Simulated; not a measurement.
# Gd2O2Br2, PBE +U with spin-orbit coupling: a self-consistent calculation at fixed positions

Program: an electronic-structure code (development build), plane waves with its own PAW datasets. The cell is a known structure type with other elements put in, at an estimated volume. It was generated, and needn't be a real material.

## Input

Lengths are in Å, energies in eV and positions fractional. Keys for the starting density, mixing and convergence are left out.

```yaml
crystal:
  lattice:
    - [3.817125, 0.0, 0.0]
    - [0.0, 3.817125, 0.0]
    - [0.0, 0.0, 7.796702]
  atoms:
    - { symbol: Gd, position: [0.0, 0.5, 0.145], spin: 7, spin_axis: [-0.32463, -0.23589, 0.91595] }
    - { symbol: Gd, position: [0.5, 0.0, 0.855], spin: 7, spin_axis: [-0.32463, -0.23589, 0.91595] }
    - { symbol: O, position: [0.0, 0.0, 0.0] }
    - { symbol: O, position: [0.5, 0.5, 0.0] }
    - { symbol: Br, position: [0.0, 0.5, 0.66] }
    - { symbol: Br, position: [0.5, 0.0, 0.34] }
kpoints:
  mp_grid: { grid: [5, 5, 3], shift: [0.0, 0.0, 0.0] }
magnetization:
  noncollinear: true
  spin_orbit: true
scf:
  occupations: { method: gaussian, width: 0.0748 }
hamiltonian:
  pseudopotentials: { kind: paw_fr }
  xc: pbe
  hubbard:
    projectors: all-electron-ortho-atomic
    sites: [{ species: Gd, l: f, u_eff: 2.62 }]
basis:
  ecutwfc: 420
```

## Result

- Free energy: -25398.4347 eV per cell, -4233.0724 eV per atom (its zero depends on the PAW datasets)
- Energy extrapolated to zero smearing: -25398.4347 eV per cell
- Valence electrons: 62
- k-points at the start of the run: 75 (the crystal's symmetry wasn't imposed)
- Spin: spinor wavefunctions
- Total spin moment of the cell: about (0.0, -0.1, 0.0) μB

Electrons near each atom are the smooth valence density's integral over a sphere (radii in Å: Gd 1.40, O 0.95, Br 1.40). The spheres may overlap, only waves up to 11 Å⁻¹ are summed, and the values aren't ionic charges. The spin moments are the program's own, under a smooth weight round each atom that overlaps its neighbours', so an atom can show some of a neighbour's spin and they needn't add up to the total.

| Atom | Electrons | Spin moment (x, y, z), μB |
|---|---|---|
| Gd 1 | 15.91 | -0.09, 0.03, -6.62 |
| Gd 2 | 15.91 | 0.12, -0.09, 6.62 |
| O 3 | 5.81 | 0.00, 0.00, 0.00 |
| O 4 | 5.81 | 0.00, 0.00, 0.00 |
| Br 5 | 6.15 | 0.00, 0.00, 0.00 |
| Br 6 | 6.15 | 0.00, 0.00, 0.00 |

Eigenvalues of the Hubbard occupation matrices (spin and orbital together):

- Gd 1 4f: 0.01 0.01 0.01 0.01 0.01 0.01 0.02 1.00 1.00 1.00 1.00 1.00 1.00 1.00
- Gd 2 4f: 0.01 0.01 0.01 0.01 0.01 0.01 0.02 1.00 1.00 1.00 1.00 1.00 1.00 1.00

Long-wave Fourier components of the smooth valence density, as its integral over the cell times exp(-iG·r), in electrons:

| h k l | d, Å | Re | Im |
|---|---|---|---|
| 0 0 1 | 7.797 | 24.9 | 0.00 |
| 0 0 2 | 3.898 | 0.60 | 0.00 |
| 0 1 1 | 3.428 | 0.00 | 12.1 |
| 0 1 -1 | 3.428 | 0.00 | -12.1 |
| 1 0 1 | 3.428 | 0.00 | -12.1 |
| 1 0 -1 | 3.428 | 0.00 | 12.1 |
| 0 1 2 | 2.727 | 0.00 | 22.9 |
| 0 1 -2 | 2.727 | 0.00 | -22.9 |
| 1 0 2 | 2.727 | 0.00 | -22.9 |
| 1 0 -2 | 2.727 | 0.00 | 22.9 |
| 1 1 0 | 2.699 | -15.0 | 0.00 |
| 1 -1 0 | 2.699 | -15.0 | 0.00 |
| 0 0 3 | 2.599 | -4.55 | 0.00 |
| 1 1 1 | 2.551 | -0.75 | 0.00 |

This state isn't known to be the ground state.
